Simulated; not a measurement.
# AgBiLi2N, a composed functional: a self-consistent calculation at fixed positions

Program: an electronic-structure code (development build), plane waves with its own PAW datasets. The cell is a crystal's, with a point defect. It was generated, and needn't be a real material.

## Input

Lengths are in Å, energies in eV and positions fractional. Keys for the starting density, mixing and convergence are left out.

```yaml
crystal:
  lattice:
    - [0.02843, 3.573773, 3.533955]
    - [3.498984, 0.024076, 3.538309]
    - [3.450341, 3.529483, 0.07272]
  atoms:
    - { symbol: Ag, position: [0.741115, 0.773723, 0.685254] }
    - { symbol: Bi, position: [0.00272, 0.044557, 0.005457] }
    - { symbol: Li, position: [0.508862, 0.500749, 0.501901] }
    - { symbol: Li, position: [0.25667, 0.256136, 0.243614] }
    - { symbol: "N", position: [0.594908, 0.931878, 0.163924] }
kpoints:
  mp_grid: { grid: [5, 5, 5], shift: [0.0, 0.5, 0.5] }
magnetization:
  spin_polarized: false
scf:
  occupations: { method: fermi_dirac, width: 0.0813 }
  lower_state_search: "off"
hamiltonian:
  pseudopotentials: { kind: paw }
  xc: { exchange: { pbe: 0.41, rpbe: 0.59 }, correlation: pbesol }
basis:
  ecutwfc: 420
```

## Result

- Free energy: -20822.1276 eV per cell, -4164.4255 eV per atom (its zero depends on the PAW datasets)
- Energy extrapolated to zero smearing: -20822.0993 eV per cell
- Valence electrons: 45
- k-points at the start of the run: 63
- Spin: not polarised

Electrons near each atom are the smooth valence density's integral over a sphere (radii in Å: Ag 1.40, Bi 1.40, Li 1.40, N 1.02). The spheres may overlap, only waves up to 11 Å⁻¹ are summed, and the values aren't ionic charges.

| Atom | Electrons |
|---|---|
| Ag 1 | 18.05 |
| Bi 2 | 13.05 |
| Li 3 | 2.73 |
| Li 4 | 3.55 |
| N 5 | 4.80 |

Long-wave Fourier components of the smooth valence density, as its integral over the cell times exp(-iG·r), in electrons:

| h k l | d, Å | Re | Im |
|---|---|---|---|
| 1 1 1 | 4.089 | 10.8 | -11.5 |
| 0 1 0 | 4.053 | 13.7 | 11.6 |
| 1 0 0 | 4.044 | 3.69 | 15.0 |
| 0 0 1 | 3.977 | 4.29 | 7.60 |
| 1 0 1 | 3.539 | -3.18 | -2.93 |
| 1 1 0 | 3.499 | -9.01 | -0.88 |
| 0 1 1 | 3.460 | -1.64 | -8.65 |
| 2 1 1 | 2.513 | 18.9 | -1.69 |
| 1 2 1 | 2.488 | 17.0 | -0.10 |
| 1 -1 0 | 2.482 | 18.3 | 5.99 |
| 1 1 2 | 2.466 | 18.9 | 7.07 |
| 0 1 -1 | 2.464 | 18.6 | -4.52 |
| 1 0 -1 | 2.433 | 16.7 | -5.05 |
| 2 1 2 | 2.140 | -5.71 | 2.54 |

This state isn't known to be the ground state.
